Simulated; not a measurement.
# B2O5Li2Cd2, r2SCAN: a self-consistent calculation at fixed positions

Program: an electronic-structure code (development build), plane waves with its own PAW datasets. The cell is a crystal's, with a point defect. It was generated, and needn't be a real material.

## Input

Lengths are in Å, energies in eV and positions fractional. Keys for the starting density, mixing and convergence are left out.

```yaml
crystal:
  lattice:
    - [2.027286, 3.995675, 2.641397]
    - [6.218898, 0.028847, -0.029367]
    - [-0.007737, 0.185898, -5.390593]
  atoms:
    - { symbol: B, position: [0.200266, 0.725371, 0.952] }
    - { symbol: B, position: [0.824648, 0.246454, 0.060708] }
    - { symbol: O, position: [0.35123, 0.819628, 0.837615] }
    - { symbol: O, position: [0.611612, 0.178468, 0.161586] }
    - { symbol: O, position: [0.695611, 0.281482, 0.77895] }
    - { symbol: Li, position: [0.463742, 0.329542, 0.389304] }
    - { symbol: Li, position: [0.574193, 0.667056, 0.629362] }
    - { symbol: Cd, position: [0.180649, 0.223987, 0.770775] }
    - { symbol: Cd, position: [0.852667, 0.801418, 0.256901] }
    - { symbol: O, position: [0.045937, 0.333093, 0.274804] }
    - { symbol: O, position: [0.938563, 0.690549, 0.717195] }
kpoints:
  mp_grid: { grid: [5, 3, 4], shift: [0.0, 0.5, 0.0] }
magnetization:
  spin_polarized: false
scf:
  occupations: { method: fermi_dirac }
  lower_state_search: "off"
hamiltonian:
  pseudopotentials: { kind: paw }
  xc: r2scan
basis:
  ecutwfc: 500
```

## Result

- Free energy: -20107.4816 eV per cell, -1827.9529 eV per atom (its zero depends on the PAW datasets)
- Energy extrapolated to zero smearing: -20107.4815 eV per cell
- Valence electrons: 82
- k-points at the start of the run: 31
- Spin: not polarised

Electrons near each atom are the smooth valence density's integral over a sphere (radii in Å: B 1.15, O 0.95, Li 1.40, Cd 1.40). The spheres may overlap, only waves up to 11 Å⁻¹ are summed, and the values aren't ionic charges.

| Atom | Electrons |
|---|---|
| B 1 | 3.65 |
| B 2 | 4.54 |
| O 3 | 5.77 |
| O 4 | 5.79 |
| O 5 | 5.93 |
| Li 6 | 3.97 |
| Li 7 | 3.45 |
| Cd 8 | 18.62 |
| Cd 9 | 18.64 |
| O 10 | 5.75 |
| O 11 | 5.80 |

Long-wave Fourier components of the smooth valence density, as its integral over the cell times exp(-iG·r), in electrons:

| h k l | d, Å | Re | Im |
|---|---|---|---|
| 0 1 0 | 5.560 | 4.50 | -5.69 |
| 0 0 1 | 4.591 | 6.49 | 5.05 |
| 1 0 -1 | 4.404 | -26.7 | 1.70 |
| 1 1 0 | 4.343 | -16.8 | 5.73 |
| 1 0 0 | 4.075 | 14.4 | 3.12 |
| 0 1 1 | 4.044 | 18.8 | -6.49 |
| 1 1 -1 | 3.985 | -19.0 | -3.42 |
| 0 1 -1 | 3.188 | -8.99 | -0.56 |
| 1 -1 -1 | 3.089 | -7.76 | 3.15 |
| 1 2 0 | 3.008 | -14.7 | 2.71 |
| 0 2 0 | 2.780 | -41.1 | 5.55 |
| 1 -1 0 | 2.751 | 12.2 | -3.92 |
| 1 0 -2 | 2.694 | -24.9 | -4.48 |
| 1 1 1 | 2.693 | 23.1 | 0.21 |

This state isn't known to be the ground state.
